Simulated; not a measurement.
# Ca2Pb6, PBE: a self-consistent calculation at fixed positions

Program: an electronic-structure code (development build), plane waves with its own PAW datasets. The cell is strained, with displaced atoms. It was generated, and needn't be a real material.

## Input

Lengths are in Å, energies in eV and positions fractional. Keys for the starting density, mixing and convergence are left out.

```yaml
crystal:
  lattice:
    - [4.9912, -0.200019, -4.780178]
    - [-0.194249, 5.028665, 0.00577]
    - [5.14645, -0.188478, 4.935428]
  atoms:
    - { symbol: Ca, position: [0.001953, 0.01349, 0.006282] }
    - { symbol: Ca, position: [0.468414, 0.999622, 0.522193] }
    - { symbol: Pb, position: [0.284405, 0.509492, 0.724974] }
    - { symbol: Pb, position: [0.758748, 0.535289, 0.261424] }
    - { symbol: Pb, position: [0.028994, 0.992724, 0.473939] }
    - { symbol: Pb, position: [0.474887, 0.042495, 0.997253] }
    - { symbol: Pb, position: [0.257264, 0.497638, 0.279193] }
    - { symbol: Pb, position: [0.731112, 0.526378, 0.762378] }
kpoints:
  mp_grid: { grid: [3, 4, 3], shift: [0.0, 0.5, 0.5] }
magnetization:
  spin_polarized: false
scf:
  occupations: { method: fermi_dirac }
  lower_state_search: "off"
hamiltonian:
  pseudopotentials: { kind: paw }
  xc: pbe
basis:
  ecutwfc: 420
```

## Result

- Free energy: -75074.1595 eV per cell, -9384.2699 eV per atom (its zero depends on the PAW datasets)
- Energy extrapolated to zero smearing: -75074.1198 eV per cell
- Valence electrons: 104
- k-points at the start of the run: 18
- Spin: not polarised

Electrons near each atom are the smooth valence density's integral over a sphere (radii in Å: Ca 1.40, Pb 1.40). The spheres may overlap, only waves up to 11 Å⁻¹ are summed, and the values aren't ionic charges.

| Atom | Electrons |
|---|---|
| Ca 1 | 8.37 |
| Ca 2 | 8.47 |
| Pb 3 | 12.07 |
| Pb 4 | 11.99 |
| Pb 5 | 12.04 |
| Pb 6 | 12.00 |
| Pb 7 | 12.04 |
| Pb 8 | 12.00 |

Long-wave Fourier components of the smooth valence density, as its integral over the cell times exp(-iG·r), in electrons:

| h k l | d, Å | Re | Im |
|---|---|---|---|
| 0 0 1 | 7.117 | -3.87 | -0.85 |
| 1 0 0 | 6.897 | -3.84 | -5.75 |
| 1 0 1 | 5.056 | -6.08 | -1.63 |
| 0 1 0 | 5.018 | -6.41 | 1.68 |
| 1 0 -1 | 4.856 | -5.56 | 12.2 |
| 0 1 -1 | 4.203 | 3.16 | -2.88 |
| 1 -1 0 | 4.169 | 7.22 | -6.71 |
| 0 1 1 | 4.006 | 2.88 | -4.48 |
| 1 1 0 | 3.954 | -0.09 | -2.27 |
| 1 -1 1 | 3.707 | -4.65 | -3.92 |
| 0 0 2 | 3.558 | -4.49 | 3.87 |
| 1 -1 -1 | 3.497 | -3.92 | -2.08 |
| 1 1 -1 | 3.482 | -5.62 | -1.50 |
| 2 0 0 | 3.448 | -5.18 | 5.18 |

This state isn't known to be the ground state.
